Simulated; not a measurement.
# Lu4Al4O8, r2SCAN: a self-consistent calculation at fixed positions

Program: an electronic-structure code (development build), plane waves with its own PAW datasets. The cell is a known structure type with other elements put in, at an estimated volume. It was generated, and needn't be a real material.

## Input

Lengths are in Å, energies in eV and positions fractional. Keys for the starting density, mixing and convergence are left out.

```yaml
crystal:
  lattice:
    - [5.735047, 0.0, 0.0]
    - [0.0, 5.735047, 0.0]
    - [0.0, 0.0, 6.970302]
  atoms:
    - { symbol: Lu, position: [0.8136, 0.8136, 0.0] }
    - { symbol: Lu, position: [0.6864, 0.3136, 0.25] }
    - { symbol: Lu, position: [0.1864, 0.1864, 0.5] }
    - { symbol: Lu, position: [0.3136, 0.6864, 0.75] }
    - { symbol: Al, position: [0.1739, 0.1739, 0.0] }
    - { symbol: Al, position: [0.3261, 0.6739, 0.25] }
    - { symbol: Al, position: [0.8261, 0.8261, 0.5] }
    - { symbol: Al, position: [0.6739, 0.3261, 0.75] }
    - { symbol: O, position: [0.3369, 0.2903, 0.7726] }
    - { symbol: O, position: [0.2097, 0.8369, 0.0226] }
    - { symbol: O, position: [0.6631, 0.7097, 0.2726] }
    - { symbol: O, position: [0.7903, 0.1631, 0.5226] }
    - { symbol: O, position: [0.8369, 0.2097, 0.9774] }
    - { symbol: O, position: [0.7097, 0.6631, 0.7274] }
    - { symbol: O, position: [0.1631, 0.7903, 0.4774] }
    - { symbol: O, position: [0.2903, 0.3369, 0.2274] }
kpoints:
  mp_grid: { grid: [3, 3, 3], shift: [0.5, 0.5, 0.0] }
magnetization:
  spin_polarized: false
scf:
  occupations: { method: methfessel_paxton, width: 0.0336 }
  lower_state_search: "off"
hamiltonian:
  pseudopotentials: { kind: paw }
  xc: r2scan
basis:
  ecutwfc: 500
```

## Result

- Free energy: -65698.4432 eV per cell, -4106.1527 eV per atom (its zero depends on the PAW datasets)
- Energy extrapolated to zero smearing: -65698.4434 eV per cell
- Valence electrons: 160
- k-points at the start of the run: 6
- Spin: not polarised

Electrons near each atom are the smooth valence density's integral over a sphere (radii in Å: Lu 1.40, Al 1.40, O 0.95). The spheres may overlap, only waves up to 11 Å⁻¹ are summed, and the values aren't ionic charges.

| Atom | Electrons |
|---|---|
| Lu 1 | 23.11 |
| Lu 2 | 23.11 |
| Lu 3 | 23.11 |
| Lu 4 | 23.11 |
| Al 5 | 2.72 |
| Al 6 | 2.72 |
| Al 7 | 2.72 |
| Al 8 | 2.72 |
| O 9 | 5.79 |
| O 10 | 5.79 |
| O 11 | 5.79 |
| O 12 | 5.79 |
| O 13 | 5.79 |
| O 14 | 5.79 |
| O 15 | 5.79 |
| O 16 | 5.79 |

Long-wave Fourier components of the smooth valence density, as its integral over the cell times exp(-iG·r), in electrons:

| h k l | d, Å | Re | Im |
|---|---|---|---|
| 0 1 1 | 4.429 | -31.6 | 31.6 |
| 0 1 -1 | 4.429 | 31.6 | 31.6 |
| 1 0 1 | 4.429 | 31.6 | 31.6 |
| 1 0 -1 | 4.429 | -31.6 | 31.6 |
| 1 1 0 | 4.055 | 18.7 | 0.00 |
| 1 -1 0 | 4.055 | 18.7 | 0.00 |
| 1 1 1 | 3.505 | 0.00 | 21.7 |
| 1 1 -1 | 3.505 | 0.00 | 21.7 |
| 1 -1 1 | 3.505 | -21.7 | 0.00 |
| 1 -1 -1 | 3.505 | 21.7 | 0.00 |
| 0 1 2 | 2.978 | 40.4 | 0.00 |
| 0 1 -2 | 2.978 | 40.4 | 0.00 |
| 1 0 2 | 2.978 | 40.4 | 0.00 |
| 1 0 -2 | 2.978 | 40.4 | 0.00 |

This state isn't known to be the ground state.
